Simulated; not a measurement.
# BeSnB2O6Si, PBE: a self-consistent calculation at fixed positions

Program: an electronic-structure code (development build), plane waves with its own PAW datasets. The cell is a crystal's, with a point defect. It was generated, and needn't be a real material.

## Input

Lengths are in Å, energies in eV and positions fractional. Keys for the starting density, mixing and convergence are left out.

```yaml
crystal:
  lattice:
    - [4.66414, -0.048557, -0.018703]
    - [-2.374122, 4.088276, 0.031105]
    - [0.007978, -2.682391, 5.472442]
  atoms:
    - { symbol: Be, position: [0.99682, 0.019302, 0.01904] }
    - { symbol: Sn, position: [0.509957, 0.026246, 0.506854] }
    - { symbol: B, position: [0.258752, 0.523653, 0.726913] }
    - { symbol: B, position: [0.775868, 0.540278, 0.265022] }
    - { symbol: O, position: [0.503248, 0.474461, 0.736929] }
    - { symbol: O, position: [0.264716, 0.811894, 0.734453] }
    - { symbol: O, position: [0.960152, 0.212966, 0.72252] }
    - { symbol: O, position: [0.468513, 0.528539, 0.262152] }
    - { symbol: O, position: [0.729395, 0.200366, 0.269662] }
    - { symbol: O, position: [0.088398, 0.834876, 0.284856] }
    - { symbol: Si, position: [0.086046, 0.19177, 0.375107] }
kpoints:
  mp_grid: { grid: [5, 5, 4], shift: [0.0, 0.5, 0.0] }
magnetization:
  spin_polarized: false
scf:
  occupations: { method: fermi_dirac }
  lower_state_search: "off"
hamiltonian:
  pseudopotentials: { kind: paw }
  xc: pbe
basis:
  ecutwfc: 420
```

## Result

- Free energy: -10460.6028 eV per cell, -950.9639 eV per atom (its zero depends on the PAW datasets)
- Energy extrapolated to zero smearing: -10460.5596 eV per cell
- Valence electrons: 62
- k-points at the start of the run: 51
- Spin: not polarised

Electrons near each atom are the smooth valence density's integral over a sphere (radii in Å: Be 1.31, Sn 1.40, B 1.15, O 0.95, Si 1.40). The spheres may overlap, only waves up to 11 Å⁻¹ are summed, and the values aren't ionic charges.

| Atom | Electrons |
|---|---|
| Be 1 | 1.77 |
| Sn 2 | 13.10 |
| B 3 | 6.18 |
| B 4 | 4.76 |
| O 5 | 5.98 |
| O 6 | 5.93 |
| O 7 | 5.88 |
| O 8 | 5.87 |
| O 9 | 5.93 |
| O 10 | 6.16 |
| Si 11 | 5.92 |

Long-wave Fourier components of the smooth valence density, as its integral over the cell times exp(-iG·r), in electrons:

| h k l | d, Å | Re | Im |
|---|---|---|---|
| 0 0 1 | 5.487 | -16.7 | -1.24 |
| 1 -1 0 | 3.972 | -7.58 | 0.89 |
| 0 1 -1 | 3.936 | -9.33 | 4.04 |
| 1 0 0 | 3.894 | -9.01 | -2.80 |
| 0 1 0 | 3.658 | 4.68 | -3.25 |
| 1 -1 1 | 3.639 | 2.55 | -1.10 |
| 1 0 -1 | 3.606 | 0.70 | 1.66 |
| 1 -1 -1 | 2.915 | 13.9 | 1.32 |
| 0 1 -2 | 2.877 | 13.3 | -1.44 |
| 1 0 1 | 2.869 | 13.0 | -0.40 |
| 0 0 2 | 2.743 | -18.5 | 0.08 |
| 0 1 1 | 2.571 | -5.89 | 0.54 |
| 1 -1 2 | 2.548 | -4.16 | -0.59 |
| 1 0 -2 | 2.546 | -4.30 | 1.17 |

This state isn't known to be the ground state.
